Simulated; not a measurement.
# LiCoSm2, r2SCAN: a self-consistent calculation at fixed positions

Program: an electronic-structure code (development build), plane waves with its own PAW datasets. The cell is a known structure type with other elements put in, at an estimated volume. It was generated, and needn't be a real material.

## Input

Lengths are in Å, energies in eV and positions fractional. Keys for the starting density, mixing and convergence are left out.

```yaml
crystal:
  lattice:
    - [3.68013397, 0.0, 0.0]
    - [-1.84006749, 3.18709683, 0.0]
    - [-1.84006749, 1.06236595, 6.68014568]
  atoms:
    - { symbol: Li, position: [0.5, 0.5, 0.5] }
    - { symbol: Co, position: [0.0, 0.0, 0.0] }
    - { symbol: Sm, position: [0.2667, 0.7333, 0.8001] }
    - { symbol: Sm, position: [0.7333, 0.2667, 0.1999] }
kpoints:
  mp_grid: { grid: [6, 6, 3], shift: [0.5, 0.5, 0.0] }
magnetization:
  spin_polarized: true
scf:
  occupations: { method: methfessel_paxton, width: 0.0203 }
hamiltonian:
  pseudopotentials: { kind: paw }
  xc: r2scan
basis:
  ecutwfc: 500
```

## Result

- Free energy: -21850.5660 eV per cell, -5462.6415 eV per atom (its zero depends on the PAW datasets)
- Energy extrapolated to zero smearing: -21850.5659 eV per cell
- Valence electrons: 52
- k-points at the start of the run: 33
- Spin: collinear
- Total spin moment of the cell: about 11.6 μB

Electrons near each atom are the smooth valence density's integral over a sphere (radii in Å: Li 1.40, Co 1.39, Sm 1.40). The spheres may overlap, only waves up to 11 Å⁻¹ are summed, and the values aren't ionic charges. The spin moments are the program's own, from other spheres that don't overlap.

| Atom | Electrons | Spin moment, μB |
|---|---|---|
| Li 1 | 2.77 | 0.19 |
| Co 2 | 17.34 | -0.58 |
| Sm 3 | 14.11 | 5.41 |
| Sm 4 | 14.11 | 5.41 |

Long-wave Fourier components of the smooth valence density, as its integral over the cell times exp(-iG·r), in electrons:

| h k l | d, Å | Re | Im |
|---|---|---|---|
| 0 0 1 | 6.680 | 21.9 | 0.00 |
| 0 0 2 | 3.340 | -0.18 | 0.00 |
| 0 1 0 | 3.147 | 9.30 | 0.00 |
| 1 -1 -1 | 3.147 | 9.30 | 0.00 |
| 1 0 0 | 3.147 | 9.30 | 0.00 |
| 0 1 1 | 3.037 | -2.62 | 0.00 |
| 1 -1 0 | 3.037 | -2.61 | 0.00 |
| 1 0 -1 | 3.037 | -2.62 | 0.00 |
| 0 1 -1 | 2.689 | 27.8 | 0.00 |
| 1 -1 -2 | 2.689 | 27.8 | 0.00 |
| 1 0 1 | 2.689 | 27.8 | 0.00 |
| 0 1 2 | 2.495 | 2.62 | 0.00 |
| 1 0 -2 | 2.495 | 2.62 | 0.00 |
| 1 -1 1 | 2.495 | 2.63 | 0.00 |

This state isn't known to be the ground state. An open f shell has many self-consistent states, and a run often ends in a higher one.
